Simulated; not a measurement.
# Bi, PBE: a self-consistent calculation at fixed positions

Program: an electronic-structure code (development build), plane waves with its own PAW datasets. The cell is a known structure type with other elements put in, then strained and with its atoms displaced. It was generated, and needn't be a real material.

## Input

Lengths are in Å, energies in eV and positions fractional. Keys for the starting density, mixing and convergence are left out.

```yaml
crystal:
  lattice:
    - [-2.149256, 2.068062, 1.740393]
    - [2.094386, -2.136061, 1.756308]
    - [2.262182, 2.248987, -1.822819]
  atoms:
    - { symbol: Bi, position: [0.89245, 0.911486, 0.976924] }
kpoints:
  mp_grid: { grid: [7, 7, 6], shift: [0.5, 0.0, 0.0] }
magnetization:
  spin_polarized: false
scf:
  occupations: { method: fermi_dirac }
  lower_state_search: "off"
hamiltonian:
  pseudopotentials: { kind: paw }
  xc: pbe
basis:
  ecutwfc: 420
```

## Result

- Free energy: -12396.4220 eV per cell, -12396.4220 eV per atom (its zero depends on the PAW datasets)
- Energy extrapolated to zero smearing: -12396.4133 eV per cell
- Valence electrons: 15
- k-points at the start of the run: 148
- Spin: not polarised

Electrons near each atom are the smooth valence density's integral over a sphere (radii in Å: Bi 1.40). The spheres may overlap, only waves up to 11 Å⁻¹ are summed, and the values aren't ionic charges.

| Atom | Electrons |
|---|---|
| Bi 1 | 12.71 |

Long-wave Fourier components of the smooth valence density, as its integral over the cell times exp(-iG·r), in electrons:

| h k l | d, Å | Re | Im |
|---|---|---|---|
| 0 0 1 | 3.143 | 8.14 | 1.19 |
| 1 -1 0 | 2.987 | 7.74 | 0.93 |
| 0 1 -1 | 2.765 | 6.55 | 2.85 |
| 1 0 -1 | 2.764 | 6.16 | 3.62 |
| 0 1 0 | 2.686 | 5.85 | 3.64 |
| 1 0 0 | 2.666 | 5.33 | 4.27 |
| 1 -1 -1 | 2.175 | 5.07 | -0.13 |
| 1 -1 1 | 2.155 | 4.82 | 1.31 |
| 1 0 -2 | 1.758 | 3.13 | 1.27 |
| 0 1 -2 | 1.753 | 3.23 | 0.88 |
| 1 1 -1 | 1.747 | 1.55 | 2.94 |
| 0 1 1 | 1.693 | 2.36 | 1.99 |
| 1 0 1 | 1.683 | 2.07 | 2.22 |
| 1 -2 1 | 1.679 | 2.89 | -0.87 |

This state isn't known to be the ground state.
